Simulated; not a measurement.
# TmGa3, PBE +U: a self-consistent calculation at fixed positions

Program: an electronic-structure code (development build), plane waves with its own PAW datasets. The cell is strained, with displaced atoms. It was generated, and needn't be a real material.

## Input

Lengths are in Å, energies in eV and positions fractional. Keys for the starting density, mixing and convergence are left out.

```yaml
crystal:
  lattice:
    - [4.151709, -0.044684, 0.0251]
    - [-0.044684, 4.153825, -0.019974]
    - [0.0251, -0.019974, 4.15637]
  atoms:
    - { symbol: Tm, position: [0.020234, 0.005698, 0.99915], spin: 1.4 }
    - { symbol: Ga, position: [0.999141, 0.513792, 0.503397], spin: 0.0 }
    - { symbol: Ga, position: [0.463483, 0.955511, 0.488319], spin: 0.0 }
    - { symbol: Ga, position: [0.501049, 0.501343, 0.980146], spin: 0.0 }
  symmetry: { detect: false, time_reversal: true }
kpoints:
  mp_grid: { grid: [4, 4, 4], shift: [0.0, 0.5, 0.5] }
magnetization:
  spin_polarized: true
scf:
  occupations: { method: fermi_dirac }
hamiltonian:
  pseudopotentials: { kind: paw }
  xc: pbe
  hubbard: { projectors: atomic, sites: [{ species: Tm, l: f, u_eff: 5.73 }] }
basis:
  ecutwfc: 420
```

## Result

- Free energy: -24261.2843 eV per cell, -6065.3211 eV per atom (its zero depends on the PAW datasets)
- Energy extrapolated to zero smearing: -24261.2489 eV per cell
- Valence electrons: 62
- k-points at the start of the run: 32
- Spin: collinear
- Total spin moment of the cell: about 1.1 μB

Electrons near each atom are the smooth valence density's integral over a sphere (radii in Å: Tm 1.40, Ga 1.40). The spheres may overlap, only waves up to 11 Å⁻¹ are summed, and the values aren't ionic charges. The spin moments are the program's own, from other spheres that don't overlap.

| Atom | Electrons | Spin moment, μB |
|---|---|---|
| Tm 1 | 21.17 | 1.07 |
| Ga 2 | 12.07 | 0.00 |
| Ga 3 | 12.07 | 0.00 |
| Ga 4 | 12.05 | 0.00 |

Eigenvalues of the Hubbard occupation matrices (spin up; spin down):

- Tm 1 4f: 0.98 0.98 0.99 0.99 0.99 0.99 1.00; 0.00 0.97 0.97 0.98 0.98 0.99 0.99

Long-wave Fourier components of the smooth valence density, as its integral over the cell times exp(-iG·r), in electrons:

| h k l | d, Å | Re | Im |
|---|---|---|---|
| 0 0 1 | 4.156 | 7.93 | 0.86 |
| 0 1 0 | 4.153 | 7.59 | 3.24 |
| 1 0 0 | 4.151 | 8.14 | -4.63 |
| 1 -1 0 | 2.968 | 6.67 | -1.82 |
| 1 0 1 | 2.955 | 6.20 | -0.14 |
| 0 1 -1 | 2.952 | 6.88 | -1.87 |
| 0 1 1 | 2.924 | 7.15 | -5.58 |
| 1 0 -1 | 2.920 | 6.45 | 0.26 |
| 1 1 0 | 2.905 | 7.55 | -6.29 |
| 1 -1 1 | 2.433 | 37.5 | 0.59 |
| 1 -1 -1 | 2.398 | 37.0 | -2.35 |
| 1 1 1 | 2.383 | 35.5 | 2.27 |
| 1 1 -1 | 2.379 | 36.0 | -0.51 |
| 0 0 2 | 2.078 | 33.1 | 2.63 |

This state isn't known to be the ground state. An open f shell has many self-consistent states, and a run often ends in a higher one.
